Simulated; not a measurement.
# Pt2Ti2As2S4, PBEsol: a self-consistent calculation at fixed positions

Program: an electronic-structure code (development build), plane waves with its own PAW datasets. The cell is a known structure type with other elements put in, at an estimated volume. It was generated, and needn't be a real material.

## Input

Lengths are in Å, energies in eV and positions fractional. Keys for the starting density, mixing and convergence are left out.

```yaml
crystal:
  lattice:
    - [-5.92159577, 0.0, 0.0]
    - [0.0, 0.0, 3.80066878]
    - [0.0, 8.03240361, 1.90033439]
  atoms:
    - { symbol: Pt, position: [0.75, 0.873, 0.36] }
    - { symbol: Pt, position: [0.25, 0.233, 0.64] }
    - { symbol: Ti, position: [0.751, 0.598, 0.908] }
    - { symbol: Ti, position: [0.251, 0.506, 0.092] }
    - { symbol: As, position: [0.133, 0.822, 0.46] }
    - { symbol: As, position: [0.633, 0.282, 0.54] }
    - { symbol: S, position: [0.35, 0.634, 0.832] }
    - { symbol: S, position: [0.85, 0.466, 0.168] }
    - { symbol: S, position: [0.35, 0.934, 0.232] }
    - { symbol: S, position: [0.85, 0.166, 0.768] }
kpoints:
  mp_grid: { grid: [3, 5, 3], shift: [0.0, 0.0, 0.0] }
magnetization:
  spin_polarized: false
scf:
  occupations: { method: methfessel_paxton, width: 0.0699 }
  lower_state_search: "off"
hamiltonian:
  pseudopotentials: { kind: paw }
  xc: pbesol
basis:
  ecutwfc: 420
```

## Result

- Free energy: -42886.6521 eV per cell, -4288.6652 eV per atom (its zero depends on the PAW datasets)
- Energy extrapolated to zero smearing: -42886.6508 eV per cell
- Valence electrons: 114
- k-points at the start of the run: 23
- Spin: not polarised

Electrons near each atom are the smooth valence density's integral over a sphere (radii in Å: Pt 1.40, Ti 1.40, As 1.40, S 1.32). The spheres may overlap, only waves up to 11 Å⁻¹ are summed, and the values aren't ionic charges.

| Atom | Electrons |
|---|---|
| Pt 1 | 17.18 |
| Pt 2 | 17.18 |
| Ti 3 | 11.34 |
| Ti 4 | 11.34 |
| As 5 | 14.36 |
| As 6 | 14.36 |
| S 7 | 5.56 |
| S 8 | 5.56 |
| S 9 | 5.63 |
| S 10 | 5.63 |

Long-wave Fourier components of the smooth valence density, as its integral over the cell times exp(-iG·r), in electrons:

| h k l | d, Å | Re | Im |
|---|---|---|---|
| 0 0 1 | 8.032 | -23.4 | 0.00 |
| 1 0 1 | 4.766 | 6.54 | -3.57 |
| 1 0 -1 | 4.766 | -6.54 | 3.57 |
| 0 0 2 | 4.016 | 11.6 | 0.00 |
| 0 1 0 | 3.699 | -3.24 | 1.02 |
| 0 1 1 | 3.699 | -3.24 | 1.02 |
| 1 0 2 | 3.324 | -26.9 | 4.73 |
| 1 0 -2 | 3.324 | 26.9 | -4.73 |
| 1 1 0 | 3.137 | -0.85 | 10.9 |
| 1 1 1 | 3.137 | 0.84 | -10.9 |
| 1 -1 0 | 3.137 | 7.28 | -7.76 |
| 1 -1 -1 | 3.137 | -7.28 | 7.76 |
| 0 1 2 | 3.099 | -39.7 | 13.6 |
| 0 1 -1 | 3.099 | -39.7 | 13.6 |

This state isn't known to be the ground state.
